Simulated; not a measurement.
# Sm2Fe2Si2, PBE +U: a self-consistent calculation at fixed positions

Program: an electronic-structure code (development build), plane waves with its own PAW datasets. The cell is a known structure type with other elements put in, at an estimated volume. It was generated, and needn't be a real material.

## Input

Lengths are in Å, energies in eV and positions fractional. Keys for the starting density, mixing and convergence are left out.

```yaml
crystal:
  lattice:
    - [4.14804265, 0.0, 0.0]
    - [-2.07402083, 3.59231159, 0.0]
    - [0.0, 0.0, 7.93039573]
  atoms:
    - { symbol: Sm, position: [0.0, 0.0, 0.0] }
    - { symbol: Sm, position: [0.0, 0.0, 0.5] }
    - { symbol: Fe, position: [0.3333, 0.6667, 0.25] }
    - { symbol: Fe, position: [0.6666, 0.3333, 0.75] }
    - { symbol: Si, position: [0.3333, 0.6667, 0.75] }
    - { symbol: Si, position: [0.6666, 0.3333, 0.25] }
kpoints:
  mp_grid: { grid: [5, 5, 3], shift: [0.0, 0.0, 0.5] }
magnetization:
  spin_polarized: true
scf:
  occupations: { method: methfessel_paxton, width: 0.0888 }
hamiltonian:
  pseudopotentials: { kind: paw }
  xc: pbe
  hubbard:
    projectors: all-electron-ortho-atomic
    sites:
      - { species: Fe, l: d, u_eff: 3.12 }
      - { species: Sm, l: f, u_eff: 4.13 }
basis:
  ecutwfc: 420
```

## Result

- Free energy: -26717.6634 eV per cell, -4452.9439 eV per atom (its zero depends on the PAW datasets)
- Energy extrapolated to zero smearing: -26717.6633 eV per cell
- Valence electrons: 72
- k-points at the start of the run: 38 (the crystal's symmetry wasn't imposed)
- Spin: collinear
- Total spin moment of the cell: about 0.0 μB

Electrons near each atom are the smooth valence density's integral over a sphere (radii in Å: Sm 1.40, Fe 1.40, Si 1.40). The spheres may overlap, only waves up to 11 Å⁻¹ are summed, and the values aren't ionic charges. The spin moments are the program's own, from other spheres that don't overlap.

| Atom | Electrons | Spin moment, μB |
|---|---|---|
| Sm 1 | 13.83 | -5.62 |
| Sm 2 | 13.83 | 5.62 |
| Fe 3 | 15.64 | -2.64 |
| Fe 4 | 15.64 | 2.64 |
| Si 5 | 3.57 | -0.06 |
| Si 6 | 3.57 | 0.06 |

Long-wave Fourier components of the smooth valence density, as the integral over the cell of the density times exp(-iG·r), in electrons:

| h k l | d, Å | Re | Im |
|---|---|---|---|
| 0 0 2 | 3.965 | -8.20 | 0.02 |
| 0 1 0 | 3.592 | 6.19 | 0.03 |
| 1 0 0 | 3.592 | 6.19 | 0.03 |
| 1 -1 0 | 3.592 | 6.20 | 0.00 |
| 0 1 1 | 3.272 | 18.3 | -0.04 |
| 0 1 -1 | 3.272 | -18.2 | 0.01 |
| 1 0 1 | 3.272 | -18.3 | 0.03 |
| 1 0 -1 | 3.272 | 18.2 | 0.00 |
| 1 -1 1 | 3.272 | 18.3 | 0.00 |
| 1 -1 -1 | 3.272 | -18.3 | -0.01 |
| 0 1 2 | 2.662 | 26.8 | -0.02 |
| 0 1 -2 | 2.662 | 26.8 | -0.04 |
| 1 0 2 | 2.662 | 26.8 | -0.02 |
| 1 0 -2 | 2.662 | 26.8 | -0.04 |

A later search on this cell and these settings reached a lower state, so the state above isn't the ground state. An open f shell has many self-consistent states, and a run often ends in a higher one.
